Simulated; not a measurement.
# C4H6, r2SCAN: a self-consistent calculation at fixed positions

Program: an electronic-structure code (development build), plane waves with its own PAW datasets. The cell is strained, with displaced atoms. It was generated, and needn't be a real material.

## Input

Lengths are in Å, energies in eV and positions fractional. Keys for the starting density, mixing and convergence are left out.

```yaml
crystal:
  lattice:
    - [3.656509, 3.277314, -0.015337]
    - [3.684471, -3.308324, -0.029004]
    - [0.82657, -0.011861, -4.101409]
  atoms:
    - { symbol: C, position: [0.07985, 0.077541, 0.917795] }
    - { symbol: C, position: [0.921579, 0.921887, 0.076877] }
    - { symbol: C, position: [0.272673, 0.266212, 0.72572] }
    - { symbol: C, position: [0.726188, 0.730602, 0.286047] }
    - { symbol: H, position: [0.275855, 0.267788, 0.450141] }
    - { symbol: H, position: [0.727231, 0.725322, 0.546593] }
    - { symbol: H, position: [0.483878, 0.216432, 0.776296] }
    - { symbol: H, position: [0.783362, 0.521093, 0.220226] }
    - { symbol: H, position: [0.515652, 0.789345, 0.228634] }
    - { symbol: H, position: [0.207611, 0.494202, 0.77582] }
kpoints:
  mp_grid: { grid: [4, 4, 5], shift: [0.0, 0.5, 0.5] }
magnetization:
  spin_polarized: false
scf:
  occupations: { method: fermi_dirac, width: 0.0155 }
  lower_state_search: "off"
hamiltonian:
  pseudopotentials: { kind: paw }
  xc: r2scan
basis:
  ecutwfc: 500
```

## Result

- Free energy: -1101.5550 eV per cell, -110.1555 eV per atom (its zero depends on the PAW datasets)
- Energy extrapolated to zero smearing: -1101.5550 eV per cell
- Valence electrons: 22
- k-points at the start of the run: 40
- Spin: not polarised

Electrons near each atom are the smooth valence density's integral over a sphere (radii in Å: C 1.06, H 0.66). The spheres may overlap, only waves up to 11 Å⁻¹ are summed, and the values aren't ionic charges.

| Atom | Electrons |
|---|---|
| C 1 | 4.61 |
| C 2 | 4.55 |
| C 3 | 4.54 |
| C 4 | 4.60 |
| H 5 | 0.80 |
| H 6 | 0.87 |
| H 7 | 0.88 |
| H 8 | 0.85 |
| H 9 | 0.87 |
| H 10 | 0.77 |

Long-wave Fourier components of the smooth valence density, as its integral over the cell times exp(-iG·r), in electrons:

| h k l | d, Å | Re | Im |
|---|---|---|---|
| 0 1 0 | 4.874 | 3.57 | 0.07 |
| 1 0 0 | 4.838 | 3.29 | -0.02 |
| 0 0 1 | 4.096 | 3.09 | 0.10 |
| 1 1 0 | 3.594 | -4.44 | -0.08 |
| 0 1 1 | 3.379 | 11.5 | -0.09 |
| 1 0 1 | 3.356 | 11.5 | -0.06 |
| 1 -1 0 | 3.293 | 11.2 | -0.12 |
| 1 1 1 | 3.024 | 2.54 | 0.15 |
| 0 1 -1 | 2.938 | -2.81 | -0.24 |
| 1 0 -1 | 2.938 | -2.74 | -0.27 |
| 1 -1 -1 | 2.571 | 1.33 | -0.03 |
| 1 -1 1 | 2.561 | 1.65 | -0.01 |
| 1 1 -1 | 2.464 | 5.21 | 0.04 |
| 0 2 0 | 2.437 | -2.37 | -0.18 |

This state isn't known to be the ground state.
